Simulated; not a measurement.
# F6Ga2, a composed functional: a self-consistent calculation at fixed positions

Program: an electronic-structure code (development build), plane waves with its own PAW datasets. The cell is a known structure type with other elements put in, then strained and with its atoms displaced. It was generated, and needn't be a real material.

## Input

Lengths are in Å, energies in eV and positions fractional. Keys for the starting density, mixing and convergence are left out.

```yaml
crystal:
  lattice:
    - [1.332967, -4.169414, -5.7e-05]
    - [-1.6e-05, 2.297618, -3.726362]
    - [5.856905, 4.169203, -4.2e-05]
  atoms:
    - { symbol: F, position: [0.810266, 0.718909, 0.747268] }
    - { symbol: F, position: [0.228112, 0.333733, 0.729894] }
    - { symbol: F, position: [0.729074, 0.229985, 0.74739] }
    - { symbol: F, position: [0.155351, 0.232301, 0.25839] }
    - { symbol: F, position: [0.753519, 0.680305, 0.262671] }
    - { symbol: F, position: [0.288778, 0.814387, 0.225545] }
    - { symbol: Ga, position: [0.006797, 0.006489, 0.996524] }
    - { symbol: Ga, position: [0.458543, 0.467396, 0.497067] }
kpoints:
  mp_grid: { grid: [5, 5, 3], shift: [0.5, 0.5, 0.5] }
magnetization:
  spin_polarized: false
scf:
  occupations: { method: fermi_dirac, width: 0.1455 }
  lower_state_search: "off"
hamiltonian:
  pseudopotentials: { kind: paw }
  xc: { exchange: rpw86, correlation: pbe }
basis:
  ecutwfc: 420
```

## Result

- Free energy: -12513.2519 eV per cell, -1564.1565 eV per atom (its zero depends on the PAW datasets)
- Energy extrapolated to zero smearing: -12513.1748 eV per cell
- Valence electrons: 68
- k-points at the start of the run: 38
- Spin: not polarised

Electrons near each atom are the smooth valence density's integral over a sphere (radii in Å: F 0.96, Ga 1.40). The spheres may overlap, only waves up to 11 Å⁻¹ are summed, and the values aren't ionic charges.

| Atom | Electrons |
|---|---|
| F 1 | 6.63 |
| F 2 | 6.67 |
| F 3 | 6.66 |
| F 4 | 6.66 |
| F 5 | 6.63 |
| F 6 | 6.65 |
| Ga 7 | 11.69 |
| Ga 8 | 11.79 |

Long-wave Fourier components of the smooth valence density, as its integral over the cell times exp(-iG·r), in electrons:

| h k l | d, Å | Re | Im |
|---|---|---|---|
| 0 0 1 | 6.731 | -0.94 | 0.06 |
| 0 1 0 | 3.726 | -2.72 | -2.62 |
| 1 0 0 | 3.726 | 4.61 | -2.14 |
| 1 -1 -1 | 3.726 | -1.02 | -0.03 |
| 0 1 1 | 3.550 | 29.7 | -0.43 |
| 1 -1 0 | 3.549 | 27.5 | 0.06 |
| 1 0 -1 | 3.549 | 28.4 | 0.94 |
| 0 0 2 | 3.365 | -15.8 | -1.33 |
| 0 1 -1 | 3.032 | 9.28 | 5.88 |
| 1 0 1 | 3.032 | 7.48 | 1.92 |
| 1 -1 -2 | 3.031 | 9.33 | -1.71 |
| 0 1 2 | 2.764 | 2.92 | -1.89 |
| 1 -1 1 | 2.764 | -3.02 | -1.82 |
| 1 0 -2 | 2.764 | -0.58 | -4.12 |

This state isn't known to be the ground state.
